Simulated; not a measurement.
# Pr4Ge4Fe2, r2SCAN +U: a self-consistent calculation at fixed positions

Program: an electronic-structure code (development build), plane waves with its own PAW datasets. The cell is a known structure type with other elements put in, at an estimated volume. It was generated, and needn't be a real material.

## Input

Lengths are in Å, energies in eV and positions fractional. Keys for the starting density, mixing and convergence are left out.

```yaml
crystal:
  lattice:
    - [7.35464787, 0.0, 0.0]
    - [0.0, 7.35464787, 0.0]
    - [0.0, 0.0, 4.33171735]
  atoms:
    - { symbol: Pr, position: [0.17829, 0.67829, 0.5] }
    - { symbol: Pr, position: [0.32171, 0.17829, 0.5] }
    - { symbol: Pr, position: [0.82171, 0.32171, 0.5] }
    - { symbol: Pr, position: [0.67829, 0.82171, 0.5] }
    - { symbol: Ge, position: [0.37965, 0.87966, 0.0] }
    - { symbol: Ge, position: [0.12034, 0.37965, 0.0] }
    - { symbol: Ge, position: [0.62035, 0.12034, 0.0] }
    - { symbol: Ge, position: [0.87966, 0.62035, 0.0] }
    - { symbol: Fe, position: [0.0, 0.0, 0.0] }
    - { symbol: Fe, position: [0.5, 0.5, 0.0] }
kpoints:
  mp_grid: { grid: [3, 3, 4], shift: [0.5, 0.5, 0.0] }
magnetization:
  spin_polarized: true
scf:
  occupations: { method: fermi_dirac }
hamiltonian:
  pseudopotentials: { kind: paw }
  xc: r2scan
  hubbard:
    projectors: all-electron-ortho-atomic
    sites:
      - { species: Fe, l: d, u: 6.23, j: 0.68 }
      - { species: Pr, l: f, u: 7.5, j: 0.59 }
basis:
  ecutwfc: 500
```

## Result

- Free energy: -53980.2005 eV per cell, -5398.0200 eV per atom (its zero depends on the PAW datasets)
- Energy extrapolated to zero smearing: -53980.1363 eV per cell
- Valence electrons: 140
- k-points at the start of the run: 19 (the crystal's symmetry wasn't imposed)
- Spin: collinear
- Total spin moment of the cell: about 15.1 μB

Electrons near each atom are the smooth valence density's integral over a sphere (radii in Å: Pr 1.40, Ge 1.40, Fe 1.40). The spheres may overlap, only waves up to 11 Å⁻¹ are summed, and the values aren't ionic charges. The spin moments are the program's own, from other spheres that don't overlap.

| Atom | Electrons | Spin moment, μB |
|---|---|---|
| Pr 1 | 10.39 | 2.08 |
| Pr 2 | 10.39 | 2.08 |
| Pr 3 | 10.39 | 2.08 |
| Pr 4 | 10.39 | 2.08 |
| Ge 5 | 13.14 | -0.06 |
| Ge 6 | 13.14 | -0.06 |
| Ge 7 | 13.14 | -0.06 |
| Ge 8 | 13.14 | -0.06 |
| Fe 9 | 15.07 | 3.02 |
| Fe 10 | 15.07 | 3.02 |

Long-wave Fourier components of the smooth valence density, as its integral over the cell times exp(-iG·r), in electrons:

| h k l | d, Å | Re | Im |
|---|---|---|---|
| 1 1 0 | 5.200 | -4.76 | 0.00 |
| 1 -1 0 | 5.200 | -4.76 | 0.00 |
| 0 0 1 | 4.332 | 39.8 | 0.00 |
| 0 2 0 | 3.677 | 10.1 | 0.00 |
| 2 0 0 | 3.677 | 10.1 | 0.00 |
| 1 1 1 | 3.328 | 7.34 | 0.00 |
| 1 1 -1 | 3.328 | 7.34 | 0.00 |
| 1 -1 1 | 3.328 | 7.34 | 0.00 |
| 1 -1 -1 | 3.328 | 7.34 | 0.00 |
| 1 2 0 | 3.289 | 10.5 | 0.00 |
| 1 -2 0 | 3.289 | -10.6 | 0.00 |
| 2 1 0 | 3.289 | -10.6 | 0.00 |
| 2 -1 0 | 3.289 | 10.5 | 0.00 |
| 0 2 1 | 2.803 | 36.5 | 0.00 |

This state isn't known to be the ground state. An open f shell has many self-consistent states, and a run often ends in a higher one.
